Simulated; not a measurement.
# Br6C2H2, r2SCAN: a self-consistent calculation at fixed positions

Program: an electronic-structure code (development build), plane waves with its own PAW datasets. The cell matches entry 1504396 of the Crystallography Open Database, at 0.987 times its volume per atom.

## Input

Lengths are in Å, energies in eV and positions fractional. Keys for the starting density, mixing and convergence are left out.

```yaml
crystal:
  lattice:
    - [3.147644, 5.451878, 0.0]
    - [-3.147644, 5.451878, 0.0]
    - [0.0, 0.0, 7.253187]
  atoms:
    - { symbol: Br, position: [0.69118, 0.94259, 0.0] }
    - { symbol: Br, position: [0.05741, 0.63377, 0.5] }
    - { symbol: Br, position: [0.36623, 0.69118, 0.0] }
    - { symbol: Br, position: [0.30882, 0.05741, 0.5] }
    - { symbol: Br, position: [0.94259, 0.36623, 0.0] }
    - { symbol: Br, position: [0.63377, 0.30882, 0.5] }
    - { symbol: C, position: [0.6667, 0.6666, 0.084] }
    - { symbol: C, position: [0.3334, 0.3333, 0.584] }
    - { symbol: H, position: [0.6667, 0.6666, 0.232] }
    - { symbol: H, position: [0.3334, 0.3333, 0.732] }
kpoints:
  mp_grid: { grid: [4, 4, 3], shift: [0.0, 0.0, 0.0] }
magnetization:
  spin_polarized: false
scf:
  occupations: { method: fermi_dirac, width: 0.039 }
  lower_state_search: "off"
hamiltonian:
  pseudopotentials: { kind: paw }
  xc: r2scan
basis:
  ecutwfc: 500
```

## Result

- Free energy: -17291.9736 eV per cell, -1729.1974 eV per atom (its zero depends on the PAW datasets)
- Energy extrapolated to zero smearing: -17291.9736 eV per cell
- Valence electrons: 52
- k-points at the start of the run: 26
- Spin: not polarised

Electrons near each atom are the smooth valence density's integral over a sphere (radii in Å: Br 1.40, C 1.06, H 0.66). The spheres may overlap, only waves up to 11 Å⁻¹ are summed, and the values aren't ionic charges.

| Atom | Electrons |
|---|---|
| Br 1 | 6.20 |
| Br 2 | 6.20 |
| Br 3 | 6.21 |
| Br 4 | 6.20 |
| Br 5 | 6.21 |
| Br 6 | 6.21 |
| C 7 | 4.11 |
| C 8 | 4.11 |
| H 9 | 0.89 |
| H 10 | 0.89 |

Long-wave Fourier components of the smooth valence density, as its integral over the cell times exp(-iG·r), in electrons:

| h k l | d, Å | Re | Im |
|---|---|---|---|
| 0 1 0 | 5.452 | -5.07 | 0.00 |
| 1 0 0 | 5.452 | -5.07 | 0.00 |
| 1 1 0 | 5.452 | -5.06 | 0.00 |
| 0 1 1 | 4.358 | 3.76 | 9.43 |
| 0 1 -1 | 4.358 | -3.76 | 9.42 |
| 1 0 1 | 4.358 | 3.76 | 9.42 |
| 1 0 -1 | 4.358 | -3.76 | 9.43 |
| 1 1 1 | 4.358 | -3.76 | -9.43 |
| 1 1 -1 | 4.358 | 3.76 | -9.43 |
| 0 0 2 | 3.627 | 23.4 | -5.17 |
| 1 -1 0 | 3.148 | -2.47 | 0.00 |
| 1 2 0 | 3.148 | -2.47 | 0.00 |
| 2 1 0 | 3.148 | -2.47 | 0.00 |
| 0 1 2 | 3.019 | -1.02 | 1.99 |

This state isn't known to be the ground state.
